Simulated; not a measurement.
# LaBAl2Ru2, PBE: a self-consistent calculation at fixed positions

Program: an electronic-structure code (development build), plane waves with its own PAW datasets. The cell is a crystal's, with a point defect. It was generated, and needn't be a real material.

## Input

Lengths are in Å, energies in eV and positions fractional. Keys for the starting density, mixing and convergence are left out.

```yaml
crystal:
  lattice:
    - [4.247168, 0.030885, 0.077021]
    - [0.030885, 4.177779, 0.09804]
    - [0.103559, 0.131821, 5.728785]
  atoms:
    - { symbol: La, position: [0.028093, 0.993219, 0.469966] }
    - { symbol: B, position: [0.959142, 0.972502, 0.027557] }
    - { symbol: Al, position: [0.489564, 0.493889, 0.233457] }
    - { symbol: Ru, position: [0.494468, 0.446198, 0.735856], spin: 2, spin_axis: [1.0, 0.0, 0.0] }
    - { symbol: Ru, position: [0.000284, 0.480365, 0.015656], spin: 2, spin_axis: [-0.5, 0.86602, 0.0] }
    - { symbol: Al, position: [0.406733, 0.991765, 0.00705] }
kpoints:
  mp_grid: { grid: [4, 4, 3], shift: [0.5, 0.0, 0.0] }
magnetization:
  noncollinear: true
  spin_orbit: false
scf:
  occupations: { method: fermi_dirac, width: 0.0106 }
hamiltonian:
  pseudopotentials: { kind: paw }
  xc: pbe
basis:
  ecutwfc: 420
```

## Result

- Free energy: -19237.5939 eV per cell, -3206.2656 eV per atom (its zero depends on the PAW datasets)
- Energy extrapolated to zero smearing: -19237.5927 eV per cell
- Valence electrons: 52
- k-points at the start of the run: 24
- Spin: spinor wavefunctions
- Total spin moment of the cell: about (0.0, 0.0, 0.0) μB

Electrons near each atom are the smooth valence density's integral over a sphere (radii in Å: La 1.40, B 1.15, Al 1.40, Ru 1.40). The spheres may overlap, only waves up to 11 Å⁻¹ are summed, and the values aren't ionic charges. The spin moments are the program's own, under a smooth weight round each atom that overlaps its neighbours', so an atom can show some of a neighbour's spin and they needn't add up to the total.

| Atom | Electrons | Spin moment (x, y, z), μB |
|---|---|---|
| La 1 | 8.27 | 0.00, 0.00, 0.00 |
| B 2 | 3.07 | 0.00, 0.00, 0.00 |
| Al 3 | 2.49 | 0.00, 0.00, 0.00 |
| Ru 4 | 15.10 | 0.01, 0.00, 0.00 |
| Ru 5 | 15.53 | 0.01, 0.00, 0.00 |
| Al 6 | 2.82 | 0.00, 0.00, 0.00 |

Long-wave Fourier components of the smooth valence density, as its integral over the cell times exp(-iG·r), in electrons:

| h k l | d, Å | Re | Im |
|---|---|---|---|
| 0 0 1 | 5.721 | 9.14 | 8.41 |
| 1 0 0 | 4.245 | 5.79 | -1.96 |
| 0 1 0 | 4.174 | -15.4 | -4.96 |
| 1 0 1 | 3.469 | 8.00 | -11.5 |
| 0 1 1 | 3.449 | -8.71 | -10.4 |
| 1 0 -1 | 3.352 | 7.54 | 12.8 |
| 0 1 -1 | 3.300 | -15.2 | 8.38 |
| 1 1 0 | 2.996 | 4.74 | 2.17 |
| 1 -1 0 | 2.957 | 4.90 | -2.72 |
| 0 0 2 | 2.861 | 4.46 | -2.67 |
| 1 1 1 | 2.720 | -15.1 | 7.25 |
| 1 -1 -1 | 2.635 | -13.7 | -6.08 |
| 1 -1 1 | 2.618 | -8.44 | 9.68 |
| 1 1 -1 | 2.593 | -7.78 | -8.18 |

This state isn't known to be the ground state.
